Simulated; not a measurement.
# RuHo, r2SCAN: a self-consistent calculation at fixed positions

Program: an electronic-structure code (development build), plane waves with its own PAW datasets. The cell is a known structure type with other elements put in, then strained and with its atoms displaced. It was generated, and needn't be a real material.

## Input

Lengths are in Å, energies in eV and positions fractional. Keys for the starting density, mixing and convergence are left out.

```yaml
crystal:
  lattice:
    - [3.383175, -0.073611, 0.184614]
    - [-0.073611, 3.469121, -0.01485]
    - [0.184614, -0.01485, 3.469509]
  atoms:
    - { symbol: Ru, position: [0.534046, 0.512217, 0.482597] }
    - { symbol: Ho, position: [0.060615, 0.985215, 0.014198] }
kpoints:
  mp_grid: { grid: [5, 5, 5], shift: [0.0, 0.0, 0.5] }
magnetization:
  spin_polarized: false
scf:
  occupations: { method: fermi_dirac }
  lower_state_search: standard
hamiltonian:
  pseudopotentials: { kind: paw }
  xc: r2scan
basis:
  ecutwfc: 500
```

## Result

- Free energy: -17218.7640 eV per cell, -8609.3820 eV per atom (its zero depends on the PAW datasets)
- Energy extrapolated to zero smearing: -17218.5929 eV per cell
- Valence electrons: 37
- k-points at the start of the run: 63
- Spin: not polarised

Electrons near each atom are the smooth valence density's integral over a sphere (radii in Å: Ru 1.40, Ho 1.40). The spheres may overlap, only waves up to 11 Å⁻¹ are summed, and the values aren't ionic charges.

| Atom | Electrons |
|---|---|
| Ru 1 | 15.06 |
| Ho 2 | 19.05 |

Long-wave Fourier components of the smooth valence density, as its integral over the cell times exp(-iG·r), in electrons:

| h k l | d, Å | Re | Im |
|---|---|---|---|
| 0 1 0 | 3.467 | 3.86 | 2.23 |
| 0 0 1 | 3.454 | 3.88 | -2.52 |
| 1 0 0 | 3.366 | 3.08 | -3.15 |
| 1 0 1 | 2.551 | 18.8 | -6.25 |
| 1 -1 0 | 2.468 | 18.1 | -6.35 |
| 0 1 -1 | 2.453 | 19.0 | 0.64 |
| 0 1 1 | 2.441 | 19.2 | 0.29 |
| 1 1 0 | 2.365 | 17.8 | -5.29 |
| 1 0 -1 | 2.291 | 17.1 | -5.36 |
| 1 -1 1 | 2.091 | 2.15 | -5.09 |
| 1 1 1 | 2.021 | 3.05 | -2.43 |
| 1 -1 -1 | 1.934 | 3.06 | -2.04 |
| 1 1 -1 | 1.889 | 3.75 | 0.30 |
| 0 2 0 | 1.733 | 11.8 | 0.75 |

This state isn't known to be the ground state.
